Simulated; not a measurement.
# Ag8S4, PBEsol: a self-consistent calculation at fixed positions

Program: an electronic-structure code (development build), plane waves with its own PAW datasets. The cell is a known structure type with other elements put in, then strained and with its atoms displaced. It was generated, and needn't be a real material.

## Input

Lengths are in Å, energies in eV and positions fractional. Keys for the starting density, mixing and convergence are left out.

```yaml
crystal:
  lattice:
    - [4.220213, -0.009752, -0.065479]
    - [-0.015901, 6.966201, 0.033871]
    - [-0.1174, 0.037244, 7.521054]
  atoms:
    - { symbol: Ag, position: [0.85092, 0.138613, 0.441559] }
    - { symbol: Ag, position: [0.742351, 0.890443, 0.933641] }
    - { symbol: Ag, position: [0.358901, 0.37301, 0.52718] }
    - { symbol: Ag, position: [0.093933, 0.581819, 0.069517] }
    - { symbol: Ag, position: [0.453246, 0.784306, 0.312342] }
    - { symbol: Ag, position: [0.047375, 0.25499, 0.860957] }
    - { symbol: Ag, position: [0.983339, 0.730912, 0.65072] }
    - { symbol: Ag, position: [0.476099, 0.275207, 0.130572] }
    - { symbol: S, position: [0.186532, 0.960699, 0.16078] }
    - { symbol: S, position: [0.396091, 0.032065, 0.686807] }
    - { symbol: S, position: [0.566922, 0.490075, 0.828783] }
    - { symbol: S, position: [0.890394, 0.504284, 0.393173] }
kpoints:
  mp_grid: { grid: [4, 3, 3], shift: [0.5, 0.5, 0.5] }
magnetization:
  spin_polarized: false
scf:
  occupations: { method: gaussian, width: 0.0541 }
  lower_state_search: "off"
hamiltonian:
  pseudopotentials: { kind: paw }
  xc: pbesol
basis:
  ecutwfc: 420
```

## Result

- Free energy: -63715.5837 eV per cell, -5309.6320 eV per atom (its zero depends on the PAW datasets)
- Energy extrapolated to zero smearing: -63715.5837 eV per cell
- Valence electrons: 176
- k-points at the start of the run: 18
- Spin: not polarised

Electrons near each atom are the smooth valence density's integral over a sphere (radii in Å: Ag 1.40, S 1.32). The spheres may overlap, only waves up to 11 Å⁻¹ are summed, and the values aren't ionic charges.

| Atom | Electrons |
|---|---|
| Ag 1 | 17.99 |
| Ag 2 | 18.07 |
| Ag 3 | 18.21 |
| Ag 4 | 18.06 |
| Ag 5 | 18.38 |
| Ag 6 | 18.08 |
| Ag 7 | 17.98 |
| Ag 8 | 18.03 |
| S 9 | 5.73 |
| S 10 | 5.22 |
| S 11 | 5.21 |
| S 12 | 5.35 |

Long-wave Fourier components of the smooth valence density, as its integral over the cell times exp(-iG·r), in electrons:

| h k l | d, Å | Re | Im |
|---|---|---|---|
| 0 0 1 | 7.518 | 3.75 | -3.21 |
| 0 1 0 | 6.966 | -4.51 | -6.44 |
| 0 1 1 | 5.135 | 0.84 | 4.93 |
| 0 1 -1 | 5.085 | -1.29 | 2.31 |
| 1 0 0 | 4.219 | 9.27 | -4.33 |
| 0 0 2 | 3.759 | 19.8 | 1.43 |
| 1 0 -1 | 3.729 | 12.6 | -26.5 |
| 1 0 1 | 3.631 | -1.80 | 27.5 |
| 1 -1 0 | 3.615 | 4.74 | 16.1 |
| 1 1 0 | 3.602 | -10.4 | 31.1 |
| 0 2 0 | 3.483 | -33.7 | 10.1 |
| 0 1 2 | 3.322 | -0.48 | 3.91 |
| 1 -1 -1 | 3.299 | -5.83 | -18.9 |
| 0 1 -2 | 3.295 | -12.8 | -37.5 |

This state isn't known to be the ground state.
